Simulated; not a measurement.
# Y4C4I4, PBEsol: a self-consistent calculation at fixed positions

Program: an electronic-structure code (development build), plane waves with its own PAW datasets. The cell is a slab in vacuum. It was generated, and needn't be a real material.

## Input

Lengths are in Å, energies in eV and positions fractional. Keys for the starting density, mixing and convergence are left out.

```yaml
crystal:
  lattice:
    - [4.041273, 0.0, 0.0]
    - [0.506278, 10.298113, 0.0]
    - [0.0, 0.0, 22.78980359]
  atoms:
    - { symbol: "Y", position: [0.242269, 0.859208, 0.3768677] }
    - { symbol: "Y", position: [0.781288, 0.867569, 0.52385794] }
    - { symbol: "Y", position: [0.314488, 0.130211, 0.48146758] }
    - { symbol: "Y", position: [0.867437, 0.140801, 0.62702619] }
    - { symbol: C, position: [0.690907, 0.975584, 0.41741937] }
    - { symbol: C, position: [0.238916, 0.986186, 0.56110465] }
    - { symbol: C, position: [0.902772, 0.03367, 0.4396688] }
    - { symbol: C, position: [0.444711, 0.043047, 0.58413152] }
    - { symbol: I, position: [0.264877, 0.337224, 0.37297382] }
    - { symbol: I, position: [0.813283, 0.340259, 0.53173565] }
    - { symbol: I, position: [0.279897, 0.665057, 0.47969085] }
    - { symbol: I, position: [0.853877, 0.66923, 0.6214042] }
kpoints:
  mp_grid: { grid: [5, 2, 1], shift: [0.0, 0.0, 0.0] }
magnetization:
  spin_polarized: false
scf:
  occupations: { method: gaussian, width: 0.1024 }
  lower_state_search: "off"
hamiltonian:
  pseudopotentials: { kind: paw }
  xc: pbesol
efield:
  axis: 3
  dipole_correction: true
basis:
  ecutwfc: 420
```

## Result

- Free energy: -45898.5957 eV per cell, -3824.8830 eV per atom (its zero depends on the PAW datasets)
- Energy extrapolated to zero smearing: -45898.5600 eV per cell
- Valence electrons: 128
- k-points at the start of the run: 6
- Spin: not polarised

Electrons near each atom are the smooth valence density's integral over a sphere (radii in Å: Y 1.40, C 1.06, I 1.40). The spheres may overlap, only waves up to 11 Å⁻¹ are summed, and the values aren't ionic charges.

| Atom | Electrons |
|---|---|
| Y 1 | 8.82 |
| Y 2 | 8.93 |
| Y 3 | 9.04 |
| Y 4 | 8.91 |
| C 5 | 4.47 |
| C 6 | 4.59 |
| C 7 | 4.55 |
| C 8 | 4.60 |
| I 9 | 15.05 |
| I 10 | 15.12 |
| I 11 | 15.12 |
| I 12 | 15.10 |

Long-wave Fourier components of the smooth valence density, as its integral over the cell times exp(-iG·r), in electrons:

| h k l | d, Å | Re | Im |
|---|---|---|---|
| 0 0 1 | 22.790 | -108 | 1.36 |
| 0 0 2 | 11.395 | 60.5 | -2.93 |
| 0 1 0 | 10.298 | 8.16 | -0.27 |
| 0 1 1 | 9.384 | -14.0 | -0.06 |
| 0 1 -1 | 9.384 | -1.39 | -0.66 |
| 0 1 2 | 7.640 | 13.5 | 1.86 |
| 0 1 -2 | 7.640 | -1.16 | 1.38 |
| 0 0 3 | 7.597 | -12.8 | 4.50 |
| 0 1 3 | 6.113 | -4.58 | -3.90 |
| 0 1 -3 | 6.113 | -1.83 | -0.73 |
| 0 0 4 | 5.697 | -12.1 | -5.41 |
| 0 2 0 | 5.149 | -18.2 | -0.58 |
| 0 2 1 | 5.022 | 36.9 | -0.07 |
| 0 2 -1 | 5.022 | -8.33 | 1.90 |

This state isn't known to be the ground state.
